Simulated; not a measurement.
# Lu4Zn3, r2SCAN: a self-consistent calculation at fixed positions

Program: an electronic-structure code (development build), plane waves with its own PAW datasets. The cell is a crystal's, with a point defect. It was generated, and needn't be a real material.

## Input

Lengths are in Å, energies in eV and positions fractional. Keys for the starting density, mixing and convergence are left out.

```yaml
crystal:
  lattice:
    - [6.991636, 3.488728, -0.005434]
    - [-0.028012, 7.033481, -0.001042]
    - [-0.002457, -0.000521, 3.521917]
  atoms:
    - { symbol: Lu, position: [0.000308, 0.000499, 0.999814] }
    - { symbol: Lu, position: [0.002165, 0.492483, 0.978302] }
    - { symbol: Lu, position: [0.498152, 0.255029, 0.010959] }
    - { symbol: Lu, position: [0.495379, 0.742837, 0.009636] }
    - { symbol: Zn, position: [0.254467, 0.131946, 0.490232] }
    - { symbol: Zn, position: [0.747939, 0.368858, 0.493006] }
    - { symbol: Zn, position: [0.742208, 0.862683, 0.511697] }
kpoints:
  mp_grid: { grid: [3, 3, 5], shift: [0.0, 0.0, 0.5] }
magnetization:
  spin_polarized: false
scf:
  occupations: { method: fermi_dirac, width: 0.0853 }
  lower_state_search: "off"
hamiltonian:
  pseudopotentials: { kind: paw }
  xc: r2scan
basis:
  ecutwfc: 500
```

## Result

- Free energy: -68953.0547 eV per cell, -9850.4364 eV per atom (its zero depends on the PAW datasets)
- Energy extrapolated to zero smearing: -68952.9845 eV per cell
- Valence electrons: 136
- k-points at the start of the run: 23
- Spin: not polarised

Electrons near each atom are the smooth valence density's integral over a sphere (radii in Å: Lu 1.40, Zn 1.40). The spheres may overlap, only waves up to 11 Å⁻¹ are summed, and the values aren't ionic charges.

| Atom | Electrons |
|---|---|
| Lu 1 | 22.73 |
| Lu 2 | 22.74 |
| Lu 3 | 22.75 |
| Lu 4 | 22.75 |
| Zn 5 | 11.32 |
| Zn 6 | 11.32 |
| Zn 7 | 11.27 |

Long-wave Fourier components of the smooth valence density, as its integral over the cell times exp(-iG·r), in electrons:

| h k l | d, Å | Re | Im |
|---|---|---|---|
| 1 0 0 | 7.005 | -1.00 | 9.84 |
| 0 1 0 | 6.306 | 5.40 | -8.97 |
| 1 1 0 | 6.266 | -6.70 | -8.62 |
| 1 -1 0 | 3.905 | 8.13 | -5.49 |
| 2 1 0 | 3.876 | -7.39 | 6.15 |
| 0 0 1 | 3.522 | 46.4 | -0.15 |
| 1 2 0 | 3.517 | 46.8 | 0.95 |
| 2 0 0 | 3.503 | 46.6 | 0.30 |
| 0 2 0 | 3.153 | -2.78 | 9.66 |
| 1 0 -1 | 3.148 | 1.50 | -14.2 |
| 1 0 1 | 3.145 | -0.12 | -4.81 |
| 2 2 0 | 3.133 | 4.48 | -9.29 |
| 0 1 1 | 3.075 | -7.73 | 3.18 |
| 0 1 -1 | 3.074 | -5.36 | 7.06 |

This state isn't known to be the ground state.
